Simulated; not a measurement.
# Ta4O10, a composed functional: a self-consistent calculation at fixed positions

Program: an electronic-structure code (development build), plane waves with its own PAW datasets. The cell is strained, with displaced atoms. It was generated, and needn't be a real material.

## Input

Lengths are in Å, energies in eV and positions fractional. Keys for the starting density, mixing and convergence are left out.

```yaml
crystal:
  lattice:
    - [6.51797357, 2.43583767, 0.02353415]
    - [6.5492134, -2.51812761, 0.03557259]
    - [1.36721151, 0.00452133, -5.3962702]
  atoms:
    - { symbol: Ta, position: [0.40237178, 0.878847, 0.73557404] }
    - { symbol: Ta, position: [0.1121259, 0.61256459, 0.75546632] }
    - { symbol: Ta, position: [0.6122905, 0.11796934, 0.28750969] }
    - { symbol: Ta, position: [0.88842361, 0.38505846, 0.24187642] }
    - { symbol: O, position: [0.09789718, 0.90541224, 0.76101275] }
    - { symbol: O, position: [0.9000321, 0.11440484, 0.24619516] }
    - { symbol: O, position: [0.42168866, 0.35361606, 0.01986826] }
    - { symbol: O, position: [0.66799869, 0.55750436, 0.50087564] }
    - { symbol: O, position: [0.56877512, 0.64145406, 0.98660973] }
    - { symbol: O, position: [0.32839433, 0.44596382, 0.49322066] }
    - { symbol: O, position: [0.71442599, 0.86715082, 0.6419379] }
    - { symbol: O, position: [0.12701862, 0.27630194, 0.84151807] }
    - { symbol: O, position: [0.28984422, 0.12360027, 0.36460949] }
    - { symbol: O, position: [0.87036115, 0.71390651, 0.14038307] }
kpoints:
  mp_grid: { grid: [4, 4, 4], shift: [0.5, 0.5, 0.5] }
magnetization:
  spin_polarized: false
scf:
  occupations: { method: fermi_dirac }
  lower_state_search: "off"
hamiltonian:
  pseudopotentials: { kind: paw }
  xc: { exchange: r2scan, correlation: pbesol }
basis:
  ecutwfc: 500
```

## Result

- Free energy: -45541.0297 eV per cell, -3252.9307 eV per atom (its zero depends on the PAW datasets)
- Energy extrapolated to zero smearing: -45541.0297 eV per cell
- Valence electrons: 112
- k-points at the start of the run: 32
- Spin: not polarised

Electrons near each atom are the smooth valence density's integral over a sphere (radii in Å: Ta 1.40, O 0.95). The spheres may overlap, only waves up to 11 Å⁻¹ are summed, and the values aren't ionic charges.

| Atom | Electrons |
|---|---|
| Ta 1 | 12.19 |
| Ta 2 | 11.87 |
| Ta 3 | 11.76 |
| Ta 4 | 12.15 |
| O 5 | 5.79 |
| O 6 | 5.90 |
| O 7 | 5.84 |
| O 8 | 5.98 |
| O 9 | 5.96 |
| O 10 | 6.01 |
| O 11 | 5.85 |
| O 12 | 5.77 |
| O 13 | 5.79 |
| O 14 | 5.75 |

Long-wave Fourier components of the smooth valence density, as its integral over the cell times exp(-iG·r), in electrons:

| h k l | d, Å | Re | Im |
|---|---|---|---|
| 1 1 0 | 6.340 | -10.7 | -1.05 |
| 0 0 1 | 5.402 | -2.39 | 0.31 |
| 1 1 1 | 4.711 | 3.26 | -2.12 |
| 0 1 0 | 4.635 | -3.32 | -0.36 |
| 1 0 0 | 4.593 | -1.61 | 0.39 |
| 1 1 -1 | 3.696 | 0.63 | 0.02 |
| 0 1 1 | 3.673 | -29.3 | 1.79 |
| 1 0 1 | 3.670 | 27.0 | -0.44 |
| 0 1 -1 | 3.381 | 19.4 | 0.21 |
| 1 0 -1 | 3.351 | -17.1 | -0.52 |
| 1 2 0 | 3.237 | 2.96 | -1.45 |
| 2 1 0 | 3.194 | 6.45 | 0.04 |
| 2 2 0 | 3.170 | -25.1 | -0.61 |
| 2 2 1 | 3.077 | 0.79 | -0.58 |

This state isn't known to be the ground state.
